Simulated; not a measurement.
# Se4NbTl3, PBEsol with spin-orbit coupling: a self-consistent calculation at fixed positions

Program: an electronic-structure code (development build), plane waves with its own PAW datasets. The cell is a known structure type with other elements put in, at an estimated volume. It was generated, and needn't be a real material.

## Input

Lengths are in Å, energies in eV and positions fractional. Keys for the starting density, mixing and convergence are left out.

```yaml
crystal:
  lattice:
    - [-3.854313, 3.854313, 3.854313]
    - [3.854313, -3.854313, 3.854313]
    - [3.854313, 3.854313, -3.854313]
  atoms:
    - { symbol: Se, position: [0.334, 0.334, 0.334] }
    - { symbol: Se, position: [0.666, 0.0, 0.0] }
    - { symbol: Se, position: [0.0, 0.0, 0.666] }
    - { symbol: Se, position: [0.0, 0.666, 0.0] }
    - { symbol: Nb, position: [0.0, 0.0, 0.0], spin: 1, spin_axis: [0.57735, 0.57735, -0.57735] }
    - { symbol: Tl, position: [0.0, 0.5, 0.5] }
    - { symbol: Tl, position: [0.5, 0.0, 0.5] }
    - { symbol: Tl, position: [0.5, 0.5, 0.0] }
kpoints:
  mp_grid: { grid: [4, 4, 4], shift: [0.0, 0.0, 0.0] }
magnetization:
  noncollinear: true
  spin_orbit: true
scf:
  occupations: { method: cold, width: 0.1995 }
hamiltonian:
  pseudopotentials: { kind: paw_fr }
  xc: pbesol
basis:
  ecutwfc: 420
```

## Result

- Free energy: -60188.4523 eV per cell, -7523.5565 eV per atom (its zero depends on the PAW datasets)
- Energy extrapolated to zero smearing: -60188.4523 eV per cell
- Valence electrons: 116
- k-points at the start of the run: 16
- Spin: spinor wavefunctions, with every site's spin moment under 0.01 μB

Electrons near each atom are the smooth valence density's integral over a sphere (radii in Å: Se 1.40, Nb 1.40, Tl 1.40). The spheres may overlap, only waves up to 11 Å⁻¹ are summed, and the values aren't ionic charges.

| Atom | Electrons |
|---|---|
| Se 1 | 15.22 |
| Se 2 | 15.22 |
| Se 3 | 15.22 |
| Se 4 | 15.22 |
| Nb 5 | 12.23 |
| Tl 6 | 11.20 |
| Tl 7 | 11.20 |
| Tl 8 | 11.20 |

Long-wave Fourier components of the smooth valence density, as its integral over the cell times exp(-iG·r), in electrons:

| h k l | d, Å | Re | Im |
|---|---|---|---|
| 0 0 1 | 5.451 | 14.0 | 0.00 |
| 0 1 0 | 5.451 | 14.0 | 0.00 |
| 0 1 -1 | 5.451 | 14.0 | 0.00 |
| 1 0 0 | 5.451 | 14.0 | 0.00 |
| 1 0 -1 | 5.451 | 14.0 | 0.00 |
| 1 -1 0 | 5.451 | 14.0 | 0.00 |
| 1 1 -1 | 3.854 | 9.18 | 0.00 |
| 1 -1 1 | 3.854 | 9.18 | 0.00 |
| 1 -1 -1 | 3.854 | 9.18 | 0.00 |
| 0 1 1 | 3.147 | -5.76 | 29.2 |
| 0 1 -2 | 3.147 | -5.76 | 29.2 |
| 0 2 -1 | 3.147 | -5.76 | -29.2 |
| 1 0 1 | 3.147 | -5.76 | 29.2 |
| 1 0 -2 | 3.147 | -5.76 | 29.2 |

This state isn't known to be the ground state.
